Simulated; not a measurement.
# RuHf, a composed functional: a self-consistent calculation at fixed positions

Program: an electronic-structure code (development build), plane waves with its own PAW datasets. The cell is strained, with displaced atoms. It was generated, and needn't be a real material.

## Input

Lengths are in Å, energies in eV and positions fractional. Keys for the starting density, mixing and convergence are left out.

```yaml
crystal:
  lattice:
    - [3.186518, 0.021355, -0.012845]
    - [0.021355, 3.269063, -0.000744]
    - [-0.012845, -0.000744, 3.180219]
  atoms:
    - { symbol: Ru, position: [0.544403, 0.467649, 0.493178], spin: 2.0 }
    - { symbol: Hf, position: [0.97247, 0.957648, 0.966732], spin: 0.0 }
kpoints:
  mp_grid: { grid: [3, 3, 3], shift: [0, 0, 0] }
magnetization:
  spin_polarized: true
scf:
  occupations: { method: fermi_dirac }
hamiltonian:
  pseudopotentials: { kind: paw }
  xc:
    exchange: pbe
    correlation: pbe
    exx: { coeff: 0.33, omega: 0.105 }
basis:
  ecutwfc: 420
```

## Result

The hybrid ran on the mesh above. Its free energy and density were then corrected to a 6×6×6 mesh, by adding the change that a PBE run showed between the two meshes.

- Free energy: -21604.6530 eV per cell, -10802.3265 eV per atom (its zero depends on the PAW datasets)
- Valence electrons: 42
- k-points at the start of the run: 14
- Spin: collinear, with every site's spin moment under 0.01 μB

Electrons near each atom are the smooth valence density's integral over a sphere (radii in Å: Ru 1.40, Hf 1.40). The spheres may overlap, only waves up to 11 Å⁻¹ are summed, and the values aren't ionic charges.

| Atom | Electrons |
|---|---|
| Ru 1 | 15.43 |
| Hf 2 | 24.17 |

Long-wave Fourier components of the smooth valence density, as its integral over the cell times exp(-iG·r), in electrons:

| h k l | d, Å | Re | Im |
|---|---|---|---|
| 0 1 0 | 3.269 | 7.41 | 2.71 |
| 1 0 0 | 3.186 | 7.95 | 5.97 |
| 0 0 1 | 3.180 | 7.42 | 3.32 |
| 1 1 0 | 2.297 | 19.8 | 5.41 |
| 0 1 -1 | 2.280 | 20.8 | 1.92 |
| 0 1 1 | 2.279 | 19.2 | 8.06 |
| 1 -1 0 | 2.267 | 19.9 | -4.52 |
| 1 0 -1 | 2.260 | 20.4 | -2.69 |
| 1 0 1 | 2.242 | 19.3 | 3.48 |
| 1 1 -1 | 1.867 | 5.89 | 3.13 |
| 1 1 1 | 1.857 | 3.89 | 6.83 |
| 1 -1 -1 | 1.851 | 6.27 | -0.82 |
| 1 -1 1 | 1.841 | 6.47 | 3.32 |
| 0 2 0 | 1.634 | 11.3 | 6.13 |

This state isn't known to be the ground state.
